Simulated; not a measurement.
# O6W2, revPBE with spin-orbit coupling: a self-consistent calculation at fixed positions

Program: an electronic-structure code (development build), plane waves with its own PAW datasets. The cell is strained, with displaced atoms. It was generated, and needn't be a real material.

## Input

Lengths are in Å, energies in eV and positions fractional. Keys for the starting density, mixing and convergence are left out.

```yaml
crystal:
  lattice:
    - [5.57890921, 0.01621717, -0.06821036]
    - [0.01621717, 5.51581391, -0.01233076]
    - [-0.04596038, -0.00830851, 3.70449045]
  atoms:
    - { symbol: O, position: [0.24510664, 0.25117107, 0.47642265] }
    - { symbol: O, position: [0.75612916, 0.75526512, 0.52397282] }
    - { symbol: W, position: [0.25399352, 0.24653858, 0.92454324], spin: 1, spin_axis: [-0.01241, -0.00224, 0.99992] }
    - { symbol: W, position: [0.74870559, 0.74574464, 0.07260577], spin: 1, spin_axis: [-0.01241, -0.00224, 0.99992] }
    - { symbol: O, position: [0.99815092, 0.00814611, 0.99114387] }
    - { symbol: O, position: [0.50133005, 0.99754573, 0.004934] }
    - { symbol: O, position: [0.49383709, 0.50567703, 0.00169817] }
    - { symbol: O, position: [0.0033422, 0.50327733, 0.00233159] }
kpoints:
  mp_grid: { grid: [3, 3, 5], shift: [0.0, 0.5, 0.5] }
magnetization:
  noncollinear: true
  spin_orbit: true
scf:
  occupations: { method: gaussian, width: 0.0243 }
hamiltonian:
  pseudopotentials: { kind: paw_fr }
  xc: revpbe
basis:
  ecutwfc: 420
```

## Result

- Free energy: -24250.3900 eV per cell, -3031.2987 eV per atom (its zero depends on the PAW datasets)
- Energy extrapolated to zero smearing: -24250.3900 eV per cell
- Valence electrons: 64
- k-points at the start of the run: 45
- Spin: spinor wavefunctions, with every site's spin moment under 0.01 μB

Electrons near each atom are the smooth valence density's integral over a sphere (radii in Å: O 0.95, W 1.40). The spheres may overlap, only waves up to 11 Å⁻¹ are summed, and the values aren't ionic charges.

| Atom | Electrons |
|---|---|
| O 1 | 5.98 |
| O 2 | 5.96 |
| W 3 | 13.59 |
| W 4 | 13.53 |
| O 5 | 5.69 |
| O 6 | 5.74 |
| O 7 | 5.73 |
| O 8 | 5.71 |

Long-wave Fourier components of the smooth valence density, as its integral over the cell times exp(-iG·r), in electrons:

| h k l | d, Å | Re | Im |
|---|---|---|---|
| 1 0 0 | 5.578 | 0.05 | -0.22 |
| 0 1 0 | 5.516 | 0.09 | 0.11 |
| 1 1 0 | 3.933 | -28.0 | -0.07 |
| 1 -1 0 | 3.911 | 27.9 | 0.40 |
| 0 0 1 | 3.704 | 25.5 | 0.15 |
| 1 0 -1 | 3.121 | -5.86 | -0.45 |
| 0 1 -1 | 3.081 | -5.44 | -0.27 |
| 0 1 1 | 3.069 | 5.10 | 0.56 |
| 1 0 1 | 3.051 | 4.67 | 0.21 |
| 2 0 0 | 2.789 | -4.48 | 0.46 |
| 0 2 0 | 2.758 | -4.43 | -1.10 |
| 1 1 -1 | 2.724 | -2.86 | -0.68 |
| 1 -1 -1 | 2.708 | 2.82 | -0.34 |
| 1 -1 1 | 2.670 | 2.93 | 0.63 |

This state isn't known to be the ground state.
